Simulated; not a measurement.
# As3O7PrSb2, PBE: a self-consistent calculation at fixed positions

Program: an electronic-structure code (development build), plane waves with its own PAW datasets. The cell is a known structure type with other elements put in, then strained and with its atoms displaced. It was generated, and needn't be a real material.

## Input

Lengths are in Å, energies in eV and positions fractional. Keys for the starting density, mixing and convergence are left out.

```yaml
crystal:
  lattice:
    - [3.849708, 0.005853, -0.000872]
    - [0.005853, 3.843556, 0.008039]
    - [-0.002634, 0.024295, 11.797746]
  atoms:
    - { symbol: As, position: [0.992145, 0.019992, 0.345261] }
    - { symbol: As, position: [0.982644, 0.997898, 0.634735] }
    - { symbol: O, position: [0.538837, 0.0265, 0.999404] }
    - { symbol: Pr, position: [0.522846, 0.524186, 0.50156] }
    - { symbol: O, position: [0.997539, 0.480746, 0.378646] }
    - { symbol: O, position: [0.99914, 0.482001, 0.614649] }
    - { symbol: O, position: [0.981967, 0.973617, 0.166599] }
    - { symbol: O, position: [0.015411, 0.995387, 0.868801] }
    - { symbol: O, position: [0.44309, 0.012196, 0.356466] }
    - { symbol: O, position: [0.52685, 0.005844, 0.638416] }
    - { symbol: Sb, position: [0.537759, 0.497068, 0.190842] }
    - { symbol: Sb, position: [0.505379, 0.429933, 0.798205] }
    - { symbol: As, position: [0.971085, 0.008531, 0.00887] }
kpoints:
  mp_grid: { grid: [5, 5, 2], shift: [0.0, 0.0, 0.0] }
magnetization:
  spin_polarized: false
scf:
  occupations: { method: fermi_dirac }
  lower_state_search: "off"
hamiltonian:
  pseudopotentials: { kind: paw }
  xc: pbe
basis:
  ecutwfc: 420
```

## Result

- Free energy: -38432.6900 eV per cell, -2956.3608 eV per atom (its zero depends on the PAW datasets)
- Energy extrapolated to zero smearing: -38432.4101 eV per cell
- Valence electrons: 130
- k-points at the start of the run: 26
- Spin: not polarised

Electrons near each atom are the smooth valence density's integral over a sphere (radii in Å: As 1.40, O 0.95, Pr 1.40, Sb 1.40). The spheres may overlap, only waves up to 11 Å⁻¹ are summed, and the values aren't ionic charges.

| Atom | Electrons |
|---|---|
| As 1 | 15.19 |
| As 2 | 15.12 |
| O 3 | 5.77 |
| Pr 4 | 10.62 |
| O 5 | 5.80 |
| O 6 | 5.81 |
| O 7 | 5.63 |
| O 8 | 5.72 |
| O 9 | 5.81 |
| O 10 | 5.82 |
| Sb 11 | 12.79 |
| Sb 12 | 12.73 |
| As 13 | 15.87 |

Long-wave Fourier components of the smooth valence density, as its integral over the cell times exp(-iG·r), in electrons:

| h k l | d, Å | Re | Im |
|---|---|---|---|
| 0 0 1 | 11.798 | -9.26 | -2.52 |
| 0 0 2 | 5.899 | -1.71 | -3.08 |
| 0 0 3 | 3.933 | 17.6 | 4.32 |
| 1 0 0 | 3.850 | 11.5 | 8.20 |
| 0 1 0 | 3.844 | 21.6 | -6.90 |
| 1 0 -1 | 3.660 | -3.10 | 5.17 |
| 1 0 1 | 3.659 | -2.10 | -0.44 |
| 0 1 1 | 3.659 | 12.7 | -2.74 |
| 0 1 -1 | 3.650 | 6.64 | -0.31 |
| 0 1 2 | 3.226 | 16.3 | 3.47 |
| 1 0 -2 | 3.225 | 3.38 | 1.61 |
| 1 0 2 | 3.223 | 13.9 | 1.79 |
| 0 1 -2 | 3.214 | 8.00 | 2.65 |
| 0 0 4 | 2.949 | -16.7 | -4.34 |

This state isn't known to be the ground state.
